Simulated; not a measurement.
# Sr2Ag2As2, PBE: a self-consistent calculation at fixed positions

Program: an electronic-structure code (development build), plane waves with its own PAW datasets. The cell is strained, with displaced atoms. It was generated, and needn't be a real material.

## Input

Lengths are in Å, energies in eV and positions fractional. Keys for the starting density, mixing and convergence are left out.

```yaml
crystal:
  lattice:
    - [4.596873, 0.019768, -0.000362]
    - [-2.281317, 4.033883, 0.00634]
    - [-0.000662, 0.013021, 8.357031]
  atoms:
    - { symbol: Sr, position: [0.990693, 0.00512, 0.017294] }
    - { symbol: Sr, position: [0.973961, 0.981171, 0.511264] }
    - { symbol: Ag, position: [0.283226, 0.695381, 0.74538] }
    - { symbol: Ag, position: [0.6834, 0.339665, 0.222845] }
    - { symbol: As, position: [0.263725, 0.628529, 0.255238] }
    - { symbol: As, position: [0.670552, 0.381443, 0.75632] }
kpoints:
  mp_grid: { grid: [5, 5, 2], shift: [0.0, 0.0, 0.0] }
magnetization:
  spin_polarized: false
scf:
  occupations: { method: fermi_dirac }
  lower_state_search: "off"
hamiltonian:
  pseudopotentials: { kind: paw }
  xc: pbe
basis:
  ecutwfc: 420
```

## Result

- Free energy: -31985.8810 eV per cell, -5330.9802 eV per atom (its zero depends on the PAW datasets)
- Energy extrapolated to zero smearing: -31985.8767 eV per cell
- Valence electrons: 88
- k-points at the start of the run: 26
- Spin: not polarised

Electrons near each atom are the smooth valence density's integral over a sphere (radii in Å: Sr 1.40, Ag 1.40, As 1.40). The spheres may overlap, only waves up to 11 Å⁻¹ are summed, and the values aren't ionic charges.

| Atom | Electrons |
|---|---|
| Sr 1 | 8.03 |
| Sr 2 | 8.00 |
| Ag 3 | 18.13 |
| Ag 4 | 18.18 |
| As 5 | 14.15 |
| As 6 | 14.08 |

Long-wave Fourier components of the smooth valence density, as the integral over the cell of the density times exp(-iG·r), in electrons:

| h k l | d, Å | Re | Im |
|---|---|---|---|
| 0 0 1 | 8.357 | 2.60 | -0.08 |
| 0 0 2 | 4.178 | -41.1 | -6.52 |
| 0 1 0 | 4.044 | -17.8 | 2.52 |
| 1 0 0 | 4.011 | -3.73 | -1.04 |
| 1 -1 0 | 3.982 | -19.6 | -6.36 |
| 0 1 1 | 3.644 | -10.7 | -1.87 |
| 0 1 -1 | 3.635 | 8.29 | -5.86 |
| 1 0 1 | 3.618 | 4.43 | 0.90 |
| 1 0 -1 | 3.614 | -6.47 | 4.72 |
| 1 -1 -1 | 3.597 | -1.30 | -2.88 |
| 1 -1 1 | 3.592 | -0.44 | -2.48 |
| 0 1 2 | 2.910 | 30.3 | -2.01 |
| 0 1 -2 | 2.901 | 35.6 | -1.70 |
| 1 0 2 | 2.896 | 24.6 | 3.37 |

This state isn't known to be the ground state.
